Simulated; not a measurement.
# Ag4Ta2Se8K2, revPBE: a self-consistent calculation at fixed positions

Program: an electronic-structure code (development build), plane waves with its own PAW datasets. The cell is strained, with displaced atoms. It was generated, and needn't be a real material.

## Input

Lengths are in Å, energies in eV and positions fractional. Keys for the starting density, mixing and convergence are left out.

```yaml
crystal:
  lattice:
    - [-7.455373, -0.012192, -0.054439]
    - [0.039941, -0.107726, 5.597056]
    - [0.034803, 9.231559, 2.619896]
  atoms:
    - { symbol: Ag, position: [0.748365, 0.801881, 0.218847] }
    - { symbol: Ag, position: [0.250334, 0.017968, 0.785499] }
    - { symbol: Ta, position: [0.753302, 0.299082, 0.218019] }
    - { symbol: Ta, position: [0.255752, 0.513573, 0.777666] }
    - { symbol: Se, position: [0.749979, 0.444779, 0.426511] }
    - { symbol: Se, position: [0.243424, 0.866385, 0.570631] }
    - { symbol: K, position: [0.751326, 0.833863, 0.635494] }
    - { symbol: K, position: [0.252058, 0.47105, 0.359197] }
    - { symbol: Se, position: [0.743184, 0.637826, 0.007515] }
    - { symbol: Se, position: [0.25287, 0.656916, 0.988914] }
    - { symbol: Ag, position: [0.998691, 0.381999, 0.002815] }
    - { symbol: Ag, position: [0.502215, 0.391346, 0.998433] }
    - { symbol: Se, position: [0.008394, 0.051802, 0.218871] }
    - { symbol: Se, position: [0.99423, 0.26746, 0.782135] }
    - { symbol: Se, position: [0.492947, 0.047846, 0.214492] }
    - { symbol: Se, position: [0.509879, 0.270555, 0.781534] }
kpoints:
  mp_grid: { grid: [3, 4, 2], shift: [0.0, 0.0, 0.5] }
magnetization:
  spin_polarized: false
scf:
  occupations: { method: fermi_dirac, width: 0.0243 }
  lower_state_search: "off"
hamiltonian:
  pseudopotentials: { kind: paw }
  xc: revpbe
basis:
  ecutwfc: 420
```

## Result

- Free energy: -97140.8266 eV per cell, -6071.3017 eV per atom (its zero depends on the PAW datasets)
- Energy extrapolated to zero smearing: -97140.8266 eV per cell
- Valence electrons: 248
- k-points at the start of the run: 12
- Spin: not polarised

Electrons near each atom are the smooth valence density's integral over a sphere (radii in Å: Ag 1.40, Ta 1.40, Se 1.40, K 1.40). The spheres may overlap, only waves up to 11 Å⁻¹ are summed, and the values aren't ionic charges.

| Atom | Electrons |
|---|---|
| Ag 1 | 18.60 |
| Ag 2 | 18.59 |
| Ta 3 | 11.70 |
| Ta 4 | 11.68 |
| Se 5 | 15.27 |
| Se 6 | 15.22 |
| K 7 | 7.81 |
| K 8 | 7.82 |
| Se 9 | 15.60 |
| Se 10 | 15.54 |
| Ag 11 | 18.63 |
| Ag 12 | 18.75 |
| Se 13 | 15.40 |
| Se 14 | 15.44 |
| Se 15 | 15.38 |
| Se 16 | 15.47 |

Long-wave Fourier components of the smooth valence density, as its integral over the cell times exp(-iG·r), in electrons:

| h k l | d, Å | Re | Im |
|---|---|---|---|
| 0 0 1 | 9.280 | 52.9 | -0.22 |
| 1 0 0 | 7.455 | -0.70 | 0.40 |
| 1 0 -1 | 5.822 | -55.7 | 0.72 |
| 1 0 1 | 5.801 | 52.1 | -0.46 |
| 0 1 0 | 5.413 | -17.3 | -20.3 |
| 0 1 1 | 5.300 | -16.1 | -21.6 |
| 0 0 2 | 4.640 | -23.0 | 0.42 |
| 1 -1 0 | 4.408 | -0.86 | -17.0 |
| 1 1 0 | 4.354 | 4.60 | -20.1 |
| 1 -1 -1 | 4.350 | 0.89 | 17.0 |
| 1 1 1 | 4.289 | -2.21 | 15.6 |
| 0 1 -1 | 4.231 | -39.4 | -5.87 |
| 0 1 2 | 4.072 | -39.6 | -4.21 |
| 1 0 -2 | 3.946 | -12.8 | 1.00 |

This state isn't known to be the ground state.
